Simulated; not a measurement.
# Bi4O6Sr2H2Br2, a composed functional: a self-consistent calculation at fixed positions

Program: an electronic-structure code (development build), plane waves with its own PAW datasets. The cell is a stack of two films. It was generated, and needn't be a real material.

## Input

Lengths are in Å, energies in eV and positions fractional. Keys for the starting density, mixing and convergence are left out.

```yaml
crystal:
  lattice:
    - [4.864333, 0.033356, 0.037089]
    - [-0.033356, -4.805142, 0.104475]
    - [0.098827, -0.278382, 13.02316]
  atoms:
    - { symbol: Bi, position: [0.395245, 0.339268, 0.470481] }
    - { symbol: Bi, position: [0.882765, 0.337557, 0.200733] }
    - { symbol: Bi, position: [0.887071, 0.847282, 0.460529] }
    - { symbol: Bi, position: [0.399822, 0.821144, 0.197134] }
    - { symbol: O, position: [0.626034, 0.084737, 0.075909] }
    - { symbol: O, position: [0.656399, 0.086999, 0.333621] }
    - { symbol: O, position: [0.169371, 0.58864, 0.071129] }
    - { symbol: O, position: [0.157866, 0.089676, 0.064072] }
    - { symbol: O, position: [0.152377, 0.612004, 0.324214] }
    - { symbol: O, position: [0.632638, 0.602012, 0.328053] }
    - { symbol: Sr, position: [0.731332, 0.544431, 0.821933] }
    - { symbol: Sr, position: [0.24173, 0.02006, 0.684812] }
    - { symbol: H, position: [0.23725, 0.524226, 0.75896] }
    - { symbol: H, position: [0.737964, 0.006464, 0.743461] }
    - { symbol: Br, position: [0.745682, 0.523643, 0.607937] }
    - { symbol: Br, position: [0.235964, 0.022705, 0.899789] }
kpoints:
  mp_grid: { grid: [4, 4, 2], shift: [0.5, 0.0, 0.0] }
magnetization:
  spin_polarized: false
scf:
  occupations: { method: methfessel_paxton, width: 0.0254 }
  lower_state_search: "off"
hamiltonian:
  pseudopotentials: { kind: paw }
  xc:
    exchange: { pbe: { weight: 1.0, kappa: 0.531, mu: 0.2742 } }
    correlation: pbe
basis:
  ecutwfc: 420
```

## Result

- Free energy: -66044.5250 eV per cell, -4127.7828 eV per atom (its zero depends on the PAW datasets)
- Energy extrapolated to zero smearing: -66044.5251 eV per cell
- Valence electrons: 132
- k-points at the start of the run: 16
- Spin: not polarised

Electrons near each atom are the smooth valence density's integral over a sphere (radii in Å: Bi 1.40, O 0.95, Sr 1.40, H 0.66, Br 1.40). The spheres may overlap, only waves up to 11 Å⁻¹ are summed, and the values aren't ionic charges.

| Atom | Electrons |
|---|---|
| Bi 1 | 12.76 |
| Bi 2 | 12.63 |
| Bi 3 | 12.81 |
| Bi 4 | 12.75 |
| O 5 | 5.41 |
| O 6 | 5.55 |
| O 7 | 5.39 |
| O 8 | 5.32 |
| O 9 | 5.54 |
| O 10 | 5.54 |
| Sr 11 | 7.99 |
| Sr 12 | 8.10 |
| H 13 | 0.63 |
| H 14 | 0.64 |
| Br 15 | 6.34 |
| Br 16 | 6.07 |

Long-wave Fourier components of the smooth valence density, as its integral over the cell times exp(-iG·r), in electrons:

| h k l | d, Å | Re | Im |
|---|---|---|---|
| 0 0 1 | 13.013 | -10.7 | -29.4 |
| 0 0 2 | 6.506 | -5.24 | -3.01 |
| 1 0 0 | 4.864 | -3.08 | -0.15 |
| 0 1 0 | 4.801 | 0.61 | 2.62 |
| 1 0 1 | 4.579 | 6.51 | -6.85 |
| 0 1 1 | 4.569 | 9.31 | -0.92 |
| 1 0 -1 | 4.532 | 0.59 | -11.7 |
| 0 1 -1 | 4.443 | 4.63 | -5.64 |
| 0 0 3 | 4.338 | -14.2 | -11.8 |
| 0 1 2 | 3.946 | 0.24 | -11.4 |
| 1 0 2 | 3.925 | -5.57 | -9.03 |
| 1 0 -2 | 3.867 | 11.2 | -3.24 |
| 0 1 -2 | 3.786 | 11.7 | 0.47 |
| 1 -1 0 | 3.442 | -4.25 | -9.95 |

This state isn't known to be the ground state.
